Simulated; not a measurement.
# CNH, PBEsol: a self-consistent calculation at fixed positions

Program: an electronic-structure code (development build), plane waves with its own PAW datasets. The system is an isolated atom, molecule or cluster in a periodic box.

## Input

Lengths are in Å, energies in eV and positions fractional. Keys for the starting density, mixing and convergence are left out.

```yaml
crystal:
  lattice:
    - [9.906317, 0.0, 0.0]
    - [0.0, 11.282404, 0.0]
    - [0.0, 0.0, 10.700331]
  atoms:
    - { symbol: C, position: [0.497315615, 0.498757735, 0.505168199] }
    - { symbol: "N", position: [0.479471663, 0.579008301, 0.443892681] }
    - { symbol: H, position: [0.520528337, 0.420991699, 0.556107319] }
kpoints:
  mp_grid: { grid: [1, 1, 1], shift: [0.0, 0.0, 0.0] }
magnetization:
  spin_polarized: false
scf:
  occupations: { method: fermi_dirac }
  lower_state_search: "off"
hamiltonian:
  pseudopotentials: { kind: paw }
  xc: pbesol
basis:
  ecutwfc: 420
```

## Result

- Free energy: -639.3096 eV per cell, -213.1032 eV per atom (its zero depends on the PAW datasets)
- Energy extrapolated to zero smearing: -639.3096 eV per cell
- Valence electrons: 10
- k-points at the start of the run: 1
- Spin: not polarised

Electrons near each atom are the smooth valence density's integral over a sphere (radii in Å: C 1.06, N 1.02, H 0.66). The spheres may overlap, only waves up to 11 Å⁻¹ are summed, and the values aren't ionic charges.

| Atom | Electrons |
|---|---|
| C 1 | 4.91 |
| N 2 | 5.28 |
| H 3 | 0.85 |

Long-wave Fourier components of the smooth valence density, as its integral over the cell times exp(-iG·r), in electrons:

| h k l | d, Å | Re | Im |
|---|---|---|---|
| 0 1 0 | 11.282 | -8.92 | 2.06 |
| 0 0 1 | 10.700 | -9.23 | -1.39 |
| 1 0 0 | 9.906 | -9.48 | -0.62 |
| 0 1 1 | 7.764 | 9.19 | -0.69 |
| 0 1 -1 | 7.764 | 7.31 | -3.00 |
| 1 1 0 | 7.444 | 8.81 | -1.42 |
| 1 -1 0 | 7.444 | 8.12 | 2.48 |
| 1 0 1 | 7.269 | 8.51 | 1.87 |
| 1 0 -1 | 7.269 | 9.01 | -0.75 |
| 1 1 1 | 6.111 | -8.84 | 0.09 |
| 1 1 -1 | 6.111 | -7.47 | 2.45 |
| 1 -1 1 | 6.111 | -6.42 | -3.22 |
| 1 -1 -1 | 6.111 | -8.63 | -1.23 |
| 0 2 0 | 5.641 | 6.22 | -3.21 |

This state isn't known to be the ground state.
